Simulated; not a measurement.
# Ni3Tb3CdF6Si, a composed functional: a self-consistent calculation at fixed positions

Program: an electronic-structure code (development build), plane waves with its own PAW datasets. The cell is a stack of two films. It was generated, and needn't be a real material.

## Input

Lengths are in Å, energies in eV and positions fractional. Keys for the starting density, mixing and convergence are left out.

```yaml
crystal:
  lattice:
    - [5.219167, 0.002057, -0.027118]
    - [-2.611429, -4.665221, -0.025197]
    - [-0.059231, 0.094347, 11.245319]
  atoms:
    - { symbol: Ni, position: [0.849314, 0.938265, 0.130687] }
    - { symbol: Ni, position: [0.182402, 0.594317, 0.309285] }
    - { symbol: Ni, position: [0.517396, 0.262682, 0.487667] }
    - { symbol: Tb, position: [0.180845, 0.606694, 0.046791] }
    - { symbol: Tb, position: [0.522945, 0.267436, 0.226235] }
    - { symbol: Tb, position: [0.857219, 0.931568, 0.397249] }
    - { symbol: Cd, position: [0.396703, 0.146181, 0.815205] }
    - { symbol: F, position: [0.50749, 0.75332, 0.607981] }
    - { symbol: F, position: [0.022666, 0.81183, 0.68681] }
    - { symbol: F, position: [0.676402, 0.91669, 0.843446] }
    - { symbol: F, position: [0.636189, 0.26179, 0.618714] }
    - { symbol: F, position: [0.762171, 0.494215, 0.937182] }
    - { symbol: F, position: [0.127799, 0.382593, 0.780119] }
    - { symbol: Si, position: [0.074916, 0.507298, 0.612553] }
kpoints:
  mp_grid: { grid: [4, 4, 2], shift: [0.5, 0.5, 0.5] }
magnetization:
  spin_polarized: false
scf:
  occupations: { method: fermi_dirac }
  lower_state_search: "off"
hamiltonian:
  pseudopotentials: { kind: paw }
  xc: { exchange: rpw86, correlation: lyp }
basis:
  ecutwfc: 420
```

## Result

- Free energy: -61434.8051 eV per cell, -4388.2004 eV per atom (its zero depends on the PAW datasets)
- Energy extrapolated to zero smearing: -61434.4076 eV per cell
- Valence electrons: 177
- k-points at the start of the run: 16
- Spin: not polarised

Electrons near each atom are the smooth valence density's integral over a sphere (radii in Å: Ni 1.38, Tb 1.40, Cd 1.40, F 0.96, Si 1.40). The spheres may overlap, only waves up to 11 Å⁻¹ are summed, and the values aren't ionic charges.

| Atom | Electrons |
|---|---|
| Ni 1 | 17.28 |
| Ni 2 | 17.30 |
| Ni 3 | 18.46 |
| Tb 4 | 16.74 |
| Tb 5 | 16.81 |
| Tb 6 | 16.74 |
| Cd 7 | 18.40 |
| F 8 | 6.66 |
| F 9 | 6.65 |
| F 10 | 6.57 |
| F 11 | 6.90 |
| F 12 | 6.65 |
| F 13 | 6.64 |
| Si 14 | 3.25 |

Long-wave Fourier components of the smooth valence density, as its integral over the cell times exp(-iG·r), in electrons:

| h k l | d, Å | Re | Im |
|---|---|---|---|
| 0 0 1 | 11.244 | -3.05 | -14.0 |
| 0 0 2 | 5.622 | -13.2 | 5.01 |
| 0 1 0 | 4.664 | 5.00 | -8.49 |
| 1 -1 0 | 4.556 | -6.13 | -13.6 |
| 1 0 0 | 4.553 | -12.4 | 1.44 |
| 0 1 -1 | 4.333 | -15.9 | 5.20 |
| 0 1 1 | 4.283 | 6.76 | 16.8 |
| 1 0 -1 | 4.245 | 9.45 | 6.80 |
| 1 -1 -1 | 4.224 | -18.6 | 13.0 |
| 1 -1 1 | 4.221 | 8.76 | 6.15 |
| 1 0 1 | 4.195 | 19.7 | -21.2 |
| 0 0 3 | 3.748 | -13.9 | -11.2 |
| 0 1 -2 | 3.619 | -16.6 | 5.97 |
| 1 0 -2 | 3.568 | -7.35 | 18.0 |

A later search on this cell and these settings reached a state 2.0 meV per atom lower, so the state above isn't the ground state.
